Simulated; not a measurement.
# NdPd2, PBE: a self-consistent calculation at fixed positions

Program: an electronic-structure code (development build), plane waves with its own PAW datasets. The cell is disordered. It was generated, and needn't be a real material.

## Input

Lengths are in Å, energies in eV and positions fractional. Keys for the starting density, mixing and convergence are left out.

```yaml
crystal:
  lattice:
    - [3.665791, 1.059182, -0.618769]
    - [-0.141569, 4.907822, -0.539061]
    - [1.095344, -0.096407, 4.547928]
  atoms:
    - { symbol: Nd, position: [0.282701, 0.586522, 0.455428] }
    - { symbol: Pd, position: [0.85951, 0.347131, 0.910778] }
    - { symbol: Pd, position: [0.490767, 0.947161, 0.997627] }
kpoints:
  mp_grid: { grid: [5, 4, 4], shift: [0.5, 0.5, 0.0] }
magnetization:
  spin_polarized: false
scf:
  occupations: { method: fermi_dirac }
  lower_state_search: "off"
hamiltonian:
  pseudopotentials: { kind: paw }
  xc: pbe
basis:
  ecutwfc: 420
```

## Result

- Free energy: -21275.7699 eV per cell, -7091.9233 eV per atom (its zero depends on the PAW datasets)
- Energy extrapolated to zero smearing: -21275.4014 eV per cell
- Valence electrons: 50
- k-points at the start of the run: 40
- Spin: not polarised

Electrons near each atom are the smooth valence density's integral over a sphere (radii in Å: Nd 1.40, Pd 1.40). The spheres may overlap, only waves up to 11 Å⁻¹ are summed, and the values aren't ionic charges.

| Atom | Electrons |
|---|---|
| Nd 1 | 11.38 |
| Pd 2 | 17.12 |
| Pd 3 | 17.08 |

Long-wave Fourier components of the smooth valence density, as its integral over the cell times exp(-iG·r), in electrons:

| h k l | d, Å | Re | Im |
|---|---|---|---|
| 0 1 0 | 4.709 | -2.83 | -2.29 |
| 0 0 1 | 4.614 | 18.3 | 5.48 |
| 1 0 0 | 3.711 | -6.55 | 1.60 |
| 0 1 -1 | 3.585 | 5.74 | -6.74 |
| 1 1 0 | 3.402 | -3.24 | -11.7 |
| 0 1 1 | 3.067 | 17.0 | -9.52 |
| 1 0 1 | 3.045 | -10.7 | 17.4 |
| 1 1 -1 | 2.765 | -18.2 | -17.4 |
| 1 0 -1 | 2.760 | 2.19 | 8.14 |
| 1 1 1 | 2.712 | -4.52 | -16.5 |
| 1 -1 0 | 2.591 | -21.8 | 8.66 |
| 1 -1 1 | 2.425 | -14.7 | -5.99 |
| 0 2 0 | 2.354 | 6.30 | 10.2 |
| 0 0 2 | 2.307 | 16.5 | 10.6 |

This state isn't known to be the ground state.
